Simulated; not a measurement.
# KLi6, PBE: a self-consistent calculation at fixed positions

Program: an electronic-structure code (development build), plane waves with its own PAW datasets. The system is an isolated atom, molecule or cluster in a periodic box.

## Input

Lengths are in Å, energies in eV and positions fractional. Keys for the starting density, mixing and convergence are left out.

```yaml
crystal:
  lattice:
    - [15.351953, 0.0, 0.0]
    - [0.0, 14.042237, 0.0]
    - [0.0, 0.0, 14.387398]
  atoms:
    - { symbol: K, position: [0.497614042, 0.513855897, 0.475810834], spin: -2.64 }
    - { symbol: Li, position: [0.37496172, 0.569257494, 0.328236454], spin: 0.0 }
    - { symbol: Li, position: [0.455747193, 0.554122381, 0.671763546], spin: 3.0 }
    - { symbol: Li, position: [0.534463001, 0.336471423, 0.567797254], spin: -3.0 }
    - { symbol: Li, position: [0.693232489, 0.494081637, 0.46668592], spin: 3.0 }
    - { symbol: Li, position: [0.306767511, 0.535991085, 0.485763506], spin: 0.0 }
    - { symbol: Li, position: [0.38183802, 0.663528577, 0.552771032], spin: -3.0 }
kpoints:
  mp_grid: { grid: [1, 1, 1], shift: [0.0, 0.0, 0.0] }
magnetization:
  spin_polarized: true
scf:
  occupations: { method: fermi_dirac, width: 0.0652 }
  lower_state_search: "off"
hamiltonian:
  pseudopotentials: { kind: paw }
  xc: pbe
basis:
  ecutwfc: 420
```

## Result

- Free energy: -2758.4430 eV per cell, -394.0633 eV per atom (its zero depends on the PAW datasets)
- Valence electrons: 27
- Spin: collinear
- Total spin moment of the cell: about -1.0 μB

Electrons near each atom are the smooth valence density's integral over a sphere (radii in Å: K 1.40, Li 1.40). The spheres may overlap, only waves up to 11 Å⁻¹ are summed, and the values aren't ionic charges. The spin moments are the program's own, from other spheres that don't overlap.

| Atom | Electrons | Spin moment, μB |
|---|---|---|
| K 1 | 7.89 | -0.02 |
| Li 2 | 2.39 | 0.01 |
| Li 3 | 2.38 | -0.03 |
| Li 4 | 2.29 | -0.05 |
| Li 5 | 2.28 | -0.09 |
| Li 6 | 2.47 | 0.00 |
| Li 7 | 2.48 | -0.01 |

Long-wave Fourier components of the smooth valence density, as its integral over the cell times exp(-iG·r), in electrons:

| h k l | d, Å | Re | Im |
|---|---|---|---|
| 1 0 0 | 15.352 | -20.5 | -4.37 |
| 0 0 1 | 14.387 | -22.4 | 0.02 |
| 0 1 0 | 14.042 | -22.6 | 3.48 |
| 1 0 1 | 10.498 | 16.6 | 1.90 |
| 1 0 -1 | 10.498 | 17.3 | 3.69 |
| 1 1 0 | 10.361 | 21.0 | 1.22 |
| 1 -1 0 | 10.361 | 13.3 | 5.39 |
| 0 1 1 | 10.049 | 19.3 | -1.56 |
| 0 1 -1 | 10.049 | 18.3 | -3.20 |
| 1 1 1 | 8.408 | -17.3 | -0.46 |
| 1 1 -1 | 8.408 | -17.3 | -0.92 |
| 1 -1 1 | 8.408 | -10.3 | -3.32 |
| 1 -1 -1 | 8.408 | -11.9 | -3.23 |
| 2 0 0 | 7.676 | 8.70 | 5.86 |

This state isn't known to be the ground state.
